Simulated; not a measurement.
# Fe2Si2S8K2, PBE: a self-consistent calculation at fixed positions

Program: an electronic-structure code (development build), plane waves with its own PAW datasets. The cell is a known structure type with other elements put in, then strained and with its atoms displaced. It was generated, and needn't be a real material.

## Input

Lengths are in Å, energies in eV and positions fractional. Keys for the starting density, mixing and convergence are left out.

```yaml
crystal:
  lattice:
    - [6.238472, 0.023705, -0.101665]
    - [0.024343, 6.345523, -0.085997]
    - [-2.696649, -0.115895, 7.943698]
  atoms:
    - { symbol: Fe, position: [0.228119, 0.121238, 0.552122] }
    - { symbol: Fe, position: [0.775029, 0.643633, 0.452698] }
    - { symbol: Si, position: [0.222685, 0.609209, 0.326883] }
    - { symbol: Si, position: [0.769997, 0.084032, 0.672866] }
    - { symbol: S, position: [0.014661, 0.871258, 0.306005] }
    - { symbol: S, position: [0.985103, 0.375121, 0.707348] }
    - { symbol: S, position: [0.030143, 0.840899, 0.714035] }
    - { symbol: S, position: [0.989194, 0.362636, 0.271207] }
    - { symbol: S, position: [0.573771, 0.091813, 0.831134] }
    - { symbol: S, position: [0.42034, 0.629759, 0.167838] }
    - { symbol: S, position: [0.568275, 0.058462, 0.432603] }
    - { symbol: S, position: [0.411971, 0.51805, 0.578208] }
    - { symbol: K, position: [0.26029, 0.123904, 0.058757] }
    - { symbol: K, position: [0.729087, 0.622126, 0.925133] }
kpoints:
  mp_grid: { grid: [3, 3, 3], shift: [0.5, 0.5, 0.0] }
magnetization:
  spin_polarized: false
scf:
  occupations: { method: gaussian, width: 0.0481 }
  lower_state_search: "off"
hamiltonian:
  pseudopotentials: { kind: paw }
  xc: pbe
basis:
  ecutwfc: 420
```

## Result

- Free energy: -20528.7751 eV per cell, -1466.3411 eV per atom (its zero depends on the PAW datasets)
- Energy extrapolated to zero smearing: -20528.7644 eV per cell
- Valence electrons: 106
- k-points at the start of the run: 14
- Spin: not polarised

Electrons near each atom are the smooth valence density's integral over a sphere (radii in Å: Fe 1.40, Si 1.40, S 1.32, K 1.40). The spheres may overlap, only waves up to 11 Å⁻¹ are summed, and the values aren't ionic charges.

| Atom | Electrons |
|---|---|
| Fe 1 | 15.05 |
| Fe 2 | 15.00 |
| Si 3 | 4.32 |
| Si 4 | 4.24 |
| S 5 | 5.38 |
| S 6 | 5.24 |
| S 7 | 5.30 |
| S 8 | 5.35 |
| S 9 | 5.40 |
| S 10 | 5.37 |
| S 11 | 5.41 |
| S 12 | 5.29 |
| K 13 | 7.84 |
| K 14 | 7.85 |

Long-wave Fourier components of the smooth valence density, as its integral over the cell times exp(-iG·r), in electrons:

| h k l | d, Å | Re | Im |
|---|---|---|---|
| 0 0 1 | 7.897 | -26.6 | 1.56 |
| 0 1 0 | 6.344 | 1.46 | 1.86 |
| 1 0 0 | 5.875 | 5.64 | -1.34 |
| 1 0 -1 | 5.727 | -3.37 | 0.73 |
| 0 1 -1 | 5.011 | -9.11 | -7.71 |
| 0 1 1 | 4.882 | 6.60 | 5.66 |
| 1 -1 0 | 4.314 | 20.5 | -18.9 |
| 1 1 0 | 4.307 | -22.3 | -17.3 |
| 1 1 -1 | 4.289 | 10.9 | 4.24 |
| 1 -1 -1 | 4.214 | -12.6 | 7.92 |
| 1 0 1 | 4.098 | -7.80 | -0.56 |
| 1 0 -2 | 3.950 | 15.3 | 0.09 |
| 0 0 2 | 3.948 | 14.6 | -0.31 |
| 1 -1 1 | 3.466 | -6.72 | 7.67 |

This state isn't known to be the ground state.
